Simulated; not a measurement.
# Sb4Zr4Pd4, PBE: a self-consistent calculation at fixed positions

Program: an electronic-structure code (development build), plane waves with its own PAW datasets. The cell is strained, with displaced atoms. It was generated, and needn't be a real material.

## Input

Lengths are in Å, energies in eV and positions fractional. Keys for the starting density, mixing and convergence are left out.

```yaml
crystal:
  lattice:
    - [6.860628, 0.001356, -0.004399]
    - [0.000854, 4.320999, 0.021236]
    - [-0.005081, 0.038966, 7.881749]
  atoms:
    - { symbol: Sb, position: [0.261091, 0.261541, 0.092571] }
    - { symbol: Sb, position: [0.260601, 0.785078, 0.590256] }
    - { symbol: Sb, position: [0.722762, 0.25842, 0.396769] }
    - { symbol: Sb, position: [0.751991, 0.720011, 0.905669] }
    - { symbol: Zr, position: [0.507863, 0.230831, 0.689882] }
    - { symbol: Zr, position: [0.977604, 0.72152, 0.179724] }
    - { symbol: Zr, position: [0.039391, 0.351255, 0.81683] }
    - { symbol: Zr, position: [0.513777, 0.760746, 0.309938] }
    - { symbol: Pd, position: [0.648921, 0.206473, 0.068502] }
    - { symbol: Pd, position: [0.851843, 0.758416, 0.570534] }
    - { symbol: Pd, position: [0.172373, 0.286045, 0.439986] }
    - { symbol: Pd, position: [0.346441, 0.802031, 0.93563] }
kpoints:
  mp_grid: { grid: [3, 4, 3], shift: [0.0, 0.0, 0.0] }
magnetization:
  spin_polarized: false
scf:
  occupations: { method: fermi_dirac }
  lower_state_search: "off"
hamiltonian:
  pseudopotentials: { kind: paw }
  xc: pbe
basis:
  ecutwfc: 420
```

## Result

- Free energy: -70570.8020 eV per cell, -5880.9002 eV per atom (its zero depends on the PAW datasets)
- Energy extrapolated to zero smearing: -70570.6946 eV per cell
- Valence electrons: 180
- k-points at the start of the run: 19
- Spin: not polarised

Electrons near each atom are the smooth valence density's integral over a sphere (radii in Å: Sb 1.40, Zr 1.40, Pd 1.40). The spheres may overlap, only waves up to 11 Å⁻¹ are summed, and the values aren't ionic charges.

| Atom | Electrons |
|---|---|
| Sb 1 | 13.50 |
| Sb 2 | 13.51 |
| Sb 3 | 13.50 |
| Sb 4 | 13.50 |
| Zr 5 | 10.09 |
| Zr 6 | 10.03 |
| Zr 7 | 10.12 |
| Zr 8 | 10.17 |
| Pd 9 | 17.56 |
| Pd 10 | 17.38 |
| Pd 11 | 17.45 |
| Pd 12 | 17.56 |

Long-wave Fourier components of the smooth valence density, as its integral over the cell times exp(-iG·r), in electrons:

| h k l | d, Å | Re | Im |
|---|---|---|---|
| 0 0 1 | 7.881 | 1.28 | -0.08 |
| 1 0 0 | 6.861 | -5.86 | -1.44 |
| 1 0 -1 | 5.178 | -19.0 | -2.02 |
| 1 0 1 | 5.171 | -11.6 | 3.87 |
| 0 1 0 | 4.321 | 0.11 | 1.25 |
| 0 0 2 | 3.941 | 32.1 | -1.25 |
| 0 1 1 | 3.805 | -15.9 | 0.22 |
| 0 1 -1 | 3.773 | 21.5 | 0.19 |
| 1 1 0 | 3.657 | -17.0 | 5.20 |
| 1 -1 0 | 3.655 | -8.08 | -6.01 |
| 2 0 0 | 3.430 | -31.9 | -2.15 |
| 1 0 -2 | 3.419 | 2.85 | -2.30 |
| 1 0 2 | 3.415 | -3.74 | -6.10 |
| 1 -1 -1 | 3.328 | -13.7 | 0.33 |

This state isn't known to be the ground state.
